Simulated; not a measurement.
# TiCl4Hg2, BLYP: a self-consistent calculation at fixed positions

Program: an electronic-structure code (development build), plane waves with its own PAW datasets. The cell is a known structure type with other elements put in, at an estimated volume. It was generated, and needn't be a real material.

## Input

Lengths are in Å, energies in eV and positions fractional. Keys for the starting density, mixing and convergence are left out.

```yaml
crystal:
  lattice:
    - [7.07635563, 0.0, 0.0]
    - [0.0, 7.07635563, 0.0]
    - [0.0, 0.0, 4.23020489]
  atoms:
    - { symbol: Ti, position: [0.0, 0.0, 0.0] }
    - { symbol: Cl, position: [0.2278, 0.2278, 0.0] }
    - { symbol: Cl, position: [0.7722, 0.2278, 0.0] }
    - { symbol: Cl, position: [0.7722, 0.7722, 0.0] }
    - { symbol: Cl, position: [0.2278, 0.7722, 0.0] }
    - { symbol: Hg, position: [0.0, 0.5, 0.5] }
    - { symbol: Hg, position: [0.5, 0.0, 0.5] }
kpoints:
  mp_grid: { grid: [3, 3, 4], shift: [0.0, 0.0, 0.5] }
magnetization:
  spin_polarized: false
scf:
  occupations: { method: methfessel_paxton, width: 0.1107 }
  lower_state_search: "off"
hamiltonian:
  pseudopotentials: { kind: paw }
  xc: blyp
basis:
  ecutwfc: 420
```

## Result

- Free energy: -34531.5923 eV per cell, -4933.0846 eV per atom (its zero depends on the PAW datasets)
- Energy extrapolated to zero smearing: -34531.5871 eV per cell
- Valence electrons: 80
- k-points at the start of the run: 6
- Spin: not polarised

Electrons near each atom are the smooth valence density's integral over a sphere (radii in Å: Ti 1.40, Cl 1.28, Hg 1.40). The spheres may overlap, only waves up to 11 Å⁻¹ are summed, and the values aren't ionic charges.

| Atom | Electrons |
|---|---|
| Ti 1 | 11.02 |
| Cl 2 | 6.21 |
| Cl 3 | 6.21 |
| Cl 4 | 6.21 |
| Cl 5 | 6.21 |
| Hg 6 | 18.45 |
| Hg 7 | 18.45 |

Long-wave Fourier components of the smooth valence density, as its integral over the cell times exp(-iG·r), in electrons:

| h k l | d, Å | Re | Im |
|---|---|---|---|
| 0 1 0 | 7.076 | 14.0 | 0.00 |
| 1 0 0 | 7.076 | 14.0 | 0.00 |
| 1 1 0 | 5.004 | -23.4 | 0.00 |
| 1 -1 0 | 5.004 | -23.4 | 0.00 |
| 0 0 1 | 4.230 | -2.26 | 0.00 |
| 0 1 1 | 3.631 | 10.8 | 0.00 |
| 0 1 -1 | 3.631 | 10.8 | 0.00 |
| 1 0 1 | 3.631 | 10.8 | 0.00 |
| 1 0 -1 | 3.631 | 10.8 | 0.00 |
| 0 2 0 | 3.538 | 19.8 | 0.00 |
| 2 0 0 | 3.538 | 19.8 | 0.00 |
| 1 1 1 | 3.231 | 34.6 | 0.00 |
| 1 1 -1 | 3.231 | 34.6 | 0.00 |
| 1 -1 1 | 3.231 | 34.6 | 0.00 |

This state isn't known to be the ground state.
